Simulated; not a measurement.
# Sb2Tm6Fe, PBE: a self-consistent calculation at fixed positions

Program: an electronic-structure code (development build), plane waves with its own PAW datasets. The cell is a crystal's, with a point defect. It was generated, and needn't be a real material.

## Input

Lengths are in Å, energies in eV and positions fractional. Keys for the starting density, mixing and convergence are left out.

```yaml
crystal:
  lattice:
    - [8.169435, 0.034765, 0.004399]
    - [-4.05461, 7.172445, -0.013313]
    - [0.002263, -0.006602, 4.244395]
  atoms:
    - { symbol: Sb, position: [0.328782, 0.650527, 0.004409] }
    - { symbol: Tm, position: [0.663339, 0.33282, 0.010793] }
    - { symbol: Tm, position: [0.233159, 0.000103, 0.980299] }
    - { symbol: Tm, position: [0.767503, 0.747677, 0.016198] }
    - { symbol: Tm, position: [0.996612, 0.237259, 0.009467] }
    - { symbol: Sb, position: [0.611164, 0.00341, 0.488149] }
    - { symbol: Tm, position: [0.398039, 0.405657, 0.506264] }
    - { symbol: Tm, position: [0.996752, 0.580275, 0.504569] }
    - { symbol: Fe, position: [0.99816, 0.008398, 0.463158] }
kpoints:
  mp_grid: { grid: [3, 3, 4], shift: [0.0, 0.5, 0.0] }
magnetization:
  spin_polarized: false
scf:
  occupations: { method: fermi_dirac }
  lower_state_search: "off"
hamiltonian:
  pseudopotentials: { kind: paw }
  xc: pbe
basis:
  ecutwfc: 420
```

## Result

- Free energy: -94918.9783 eV per cell, -10546.5531 eV per atom (its zero depends on the PAW datasets)
- Energy extrapolated to zero smearing: -94917.8797 eV per cell
- Valence electrons: 184
- k-points at the start of the run: 19
- Spin: not polarised

Electrons near each atom are the smooth valence density's integral over a sphere (radii in Å: Sb 1.40, Tm 1.40, Fe 1.40). The spheres may overlap, only waves up to 11 Å⁻¹ are summed, and the values aren't ionic charges.

| Atom | Electrons |
|---|---|
| Sb 1 | 13.19 |
| Tm 2 | 21.02 |
| Tm 3 | 20.92 |
| Tm 4 | 20.92 |
| Tm 5 | 20.96 |
| Sb 6 | 13.00 |
| Tm 7 | 20.89 |
| Tm 8 | 20.87 |
| Fe 9 | 15.50 |

Long-wave Fourier components of the smooth valence density, as its integral over the cell times exp(-iG·r), in electrons:

| h k l | d, Å | Re | Im |
|---|---|---|---|
| 0 1 0 | 7.190 | -3.45 | -10.0 |
| 1 0 0 | 7.129 | 17.3 | 3.28 |
| 1 -1 0 | 7.077 | 15.7 | -9.09 |
| 0 0 1 | 4.244 | 23.8 | -4.97 |
| 1 1 0 | 4.149 | 9.73 | -0.28 |
| 1 -2 0 | 4.119 | 8.74 | -1.99 |
| 2 -1 0 | 4.085 | 2.15 | 1.40 |
| 0 1 -1 | 3.660 | 10.9 | -2.67 |
| 0 1 1 | 3.650 | 10.7 | -6.40 |
| 1 0 -1 | 3.648 | -6.29 | 12.2 |
| 1 0 1 | 3.646 | 4.89 | 6.82 |
| 1 -1 1 | 3.644 | 3.53 | -10.1 |
| 1 -1 -1 | 3.636 | -2.55 | -4.19 |
| 0 2 0 | 3.595 | 9.46 | 1.49 |

This state isn't known to be the ground state.
